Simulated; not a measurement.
# Bi2PbTe2Se2, r2SCAN: a self-consistent calculation at fixed positions

Program: an electronic-structure code (development build), plane waves with its own PAW datasets. The cell is a known structure type with other elements put in, at an estimated volume. It was generated, and needn't be a real material.

## Input

Lengths are in Å, energies in eV and positions fractional. Keys for the starting density, mixing and convergence are left out.

```yaml
crystal:
  lattice:
    - [2.177475, 3.771492, 0.0]
    - [-2.177475, 3.771492, 0.0]
    - [0.0, -2.514328, 13.738638]
  atoms:
    - { symbol: Bi, position: [0.58139, 0.58139, 0.74417] }
    - { symbol: Bi, position: [0.41861, 0.41861, 0.25583] }
    - { symbol: Pb, position: [0.0, 0.0, 0.0] }
    - { symbol: Te, position: [0.87066, 0.87066, 0.61198] }
    - { symbol: Te, position: [0.12934, 0.12934, 0.38802] }
    - { symbol: Se, position: [0.29134, 0.29134, 0.87402] }
    - { symbol: Se, position: [0.70866, 0.70866, 0.12598] }
kpoints:
  mp_grid: { grid: [5, 5, 2], shift: [0.0, 0.0, 0.5] }
magnetization:
  spin_polarized: false
scf:
  occupations: { method: fermi_dirac }
  lower_state_search: "off"
hamiltonian:
  pseudopotentials: { kind: paw }
  xc: r2scan
basis:
  ecutwfc: 500
```

## Result

- Free energy: -61691.8631 eV per cell, -8813.1233 eV per atom (its zero depends on the PAW datasets)
- Energy extrapolated to zero smearing: -61691.8623 eV per cell
- Valence electrons: 108
- k-points at the start of the run: 15
- Spin: not polarised

Electrons near each atom are the smooth valence density's integral over a sphere (radii in Å: Bi 1.40, Pb 1.40, Te 1.40, Se 1.40). The spheres may overlap, only waves up to 11 Å⁻¹ are summed, and the values aren't ionic charges.

| Atom | Electrons |
|---|---|
| Bi 1 | 12.63 |
| Bi 2 | 12.63 |
| Pb 3 | 11.86 |
| Te 4 | 14.02 |
| Te 5 | 14.02 |
| Se 6 | 15.02 |
| Se 7 | 15.02 |

Long-wave Fourier components of the smooth valence density, as its integral over the cell times exp(-iG·r), in electrons:

| h k l | d, Å | Re | Im |
|---|---|---|---|
| 0 0 1 | 13.739 | 10.7 | 0.00 |
| 0 0 2 | 6.869 | -9.38 | 0.00 |
| 0 0 3 | 4.580 | 6.17 | 0.00 |
| 0 1 0 | 3.756 | 1.24 | 0.00 |
| 1 0 0 | 3.756 | 1.24 | 0.00 |
| 1 1 -1 | 3.756 | 1.24 | 0.00 |
| 0 1 -1 | 3.710 | -3.68 | 0.00 |
| 1 0 -1 | 3.710 | -3.68 | 0.00 |
| 1 1 0 | 3.710 | -3.68 | 0.00 |
| 0 1 1 | 3.542 | -8.77 | 0.00 |
| 1 0 1 | 3.542 | -8.77 | 0.00 |
| 1 1 -2 | 3.542 | -8.77 | 0.00 |
| 0 0 4 | 3.435 | -17.4 | 0.00 |
| 0 1 -2 | 3.430 | -12.2 | 0.00 |

This state isn't known to be the ground state.
